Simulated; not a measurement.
# Pb2SrAl2, a composed functional: a self-consistent calculation at fixed positions

Program: an electronic-structure code (development build), plane waves with its own PAW datasets. The cell is strained, with displaced atoms. It was generated, and needn't be a real material.

## Input

Lengths are in Å, energies in eV and positions fractional. Keys for the starting density, mixing and convergence are left out.

```yaml
crystal:
  lattice:
    - [-0.045589, 4.188833, -0.060703]
    - [4.434069, -0.045589, 0.024763]
    - [2.163174, 2.147773, -5.773614]
  atoms:
    - { symbol: Pb, position: [0.470922, 0.376328, 0.208835] }
    - { symbol: Pb, position: [0.602601, 0.585275, 0.762028] }
    - { symbol: Sr, position: [0.954359, 0.949108, 0.035625] }
    - { symbol: Al, position: [0.761114, 0.257207, 0.479042] }
    - { symbol: Al, position: [0.251308, 0.737594, 0.509224] }
kpoints:
  mp_grid: { grid: [3, 3, 2], shift: [0, 0, 0] }
magnetization:
  spin_polarized: false
scf:
  occupations: { method: fermi_dirac }
hamiltonian:
  pseudopotentials: { kind: paw }
  xc:
    exchange: pbe
    correlation: pbe
    exx: [{ coeff: 0.364, omega: 0.963 }, { coeff: 0.068 }]
basis:
  ecutwfc: 420
```

## Result

The hybrid ran on the mesh above. Its free energy and density were then corrected to a 5×4×3 mesh, by adding the change that a PBE run showed between the two meshes.

- Free energy: -28440.6361 eV per cell, -5688.1272 eV per atom (its zero depends on the PAW datasets)
- Valence electrons: 44
- k-points at the start of the run: 10
- Spin: not polarised

Electrons near each atom are the smooth valence density's integral over a sphere (radii in Å: Pb 1.40, Sr 1.40, Al 1.40). The spheres may overlap, only waves up to 11 Å⁻¹ are summed, and the values aren't ionic charges.

| Atom | Electrons |
|---|---|
| Pb 1 | 12.58 |
| Pb 2 | 12.52 |
| Sr 3 | 8.21 |
| Al 4 | 2.31 |
| Al 5 | 2.25 |

Long-wave Fourier components of the smooth valence density, as its integral over the cell times exp(-iG·r), in electrons:

| h k l | d, Å | Re | Im |
|---|---|---|---|
| 0 0 1 | 5.754 | 7.48 | -1.53 |
| 0 1 0 | 4.152 | -9.63 | 0.13 |
| 0 1 1 | 4.122 | -7.87 | -2.43 |
| 1 0 1 | 3.970 | -4.15 | 1.85 |
| 1 0 0 | 3.900 | -11.0 | 5.70 |
| 1 -1 0 | 3.076 | 17.7 | -5.26 |
| 1 1 1 | 3.013 | 17.5 | 1.45 |
| 0 1 -1 | 2.916 | 10.8 | 2.49 |
| 0 1 2 | 2.886 | 12.0 | 1.81 |
| 0 0 2 | 2.877 | -8.77 | -4.34 |
| 1 0 2 | 2.868 | 14.7 | -1.21 |
| 1 0 -1 | 2.790 | 6.76 | 0.96 |
| 1 -1 1 | 2.744 | 3.55 | -0.77 |
| 1 1 2 | 2.683 | 2.20 | 0.49 |

This state isn't known to be the ground state.
